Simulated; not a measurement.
# Ca2Ir2O5S, r2SCAN: a self-consistent calculation at fixed positions

Program: an electronic-structure code (development build), plane waves with its own PAW datasets. The cell is a crystal's, with a point defect. It was generated, and needn't be a real material.

## Input

Lengths are in Å, energies in eV and positions fractional. Keys for the starting density, mixing and convergence are left out.

```yaml
crystal:
  lattice:
    - [3.302242, -0.009894, 0.109889]
    - [1.666708, -4.896883, 0.083427]
    - [-0.255735, 0.042077, -7.277637]
  atoms:
    - { symbol: Ca, position: [0.278251, 0.443952, 0.745108] }
    - { symbol: Ca, position: [0.713101, 0.490541, 0.236222] }
    - { symbol: Ir, position: [0.018301, 0.988, 0.985179] }
    - { symbol: Ir, position: [0.98473, 0.075325, 0.493669] }
    - { symbol: O, position: [0.878787, 0.161551, 0.730313] }
    - { symbol: O, position: [0.030603, 0.857723, 0.274891] }
    - { symbol: O, position: [0.62095, 0.742704, 0.967635] }
    - { symbol: O, position: [0.327002, 0.261141, 0.436665] }
    - { symbol: S, position: [0.399474, 0.219733, 0.048227] }
    - { symbol: O, position: [0.754344, 0.721961, 0.573047] }
kpoints:
  mp_grid: { grid: [6, 4, 3], shift: [0.0, 0.0, 0.0] }
magnetization:
  spin_polarized: false
scf:
  occupations: { method: tetrahedron }
  lower_state_search: "off"
hamiltonian:
  pseudopotentials: { kind: paw }
  xc: r2scan
basis:
  ecutwfc: 500
```

## Result

- Free energy: -31286.7297 eV per cell, -3128.6730 eV per atom (its zero depends on the PAW datasets)
- Valence electrons: 90
- k-points at the start of the run: 38
- Spin: not polarised

Electrons near each atom are the smooth valence density's integral over a sphere (radii in Å: Ca 1.40, Ir 1.40, O 0.95, S 1.32). The spheres may overlap, only waves up to 11 Å⁻¹ are summed, and the values aren't ionic charges.

| Atom | Electrons |
|---|---|
| Ca 1 | 8.95 |
| Ca 2 | 8.79 |
| Ir 3 | 16.86 |
| Ir 4 | 16.92 |
| O 5 | 5.94 |
| O 6 | 5.72 |
| O 7 | 5.75 |
| O 8 | 5.84 |
| S 9 | 6.52 |
| O 10 | 5.56 |

Long-wave Fourier components of the smooth valence density, as its integral over the cell times exp(-iG·r), in electrons:

| h k l | d, Å | Re | Im |
|---|---|---|---|
| 0 0 1 | 7.265 | -0.95 | 0.79 |
| 0 1 0 | 4.892 | 16.0 | -7.44 |
| 0 1 -1 | 4.079 | -1.76 | 7.84 |
| 0 1 1 | 4.037 | 5.29 | 7.91 |
| 0 0 2 | 3.632 | 14.1 | 1.35 |
| 1 1 0 | 3.129 | 14.7 | -2.09 |
| 1 0 0 | 3.119 | 18.0 | 4.21 |
| 1 1 -1 | 2.948 | 7.09 | 0.79 |
| 0 1 -2 | 2.932 | 21.6 | -3.58 |
| 1 0 -1 | 2.931 | -7.13 | -0.96 |
| 0 1 2 | 2.901 | 24.4 | 4.43 |
| 1 1 1 | 2.805 | -1.82 | -2.60 |
| 1 0 1 | 2.804 | -1.87 | 0.06 |
| 1 1 -2 | 2.455 | 1.61 | -7.83 |

This state isn't known to be the ground state.
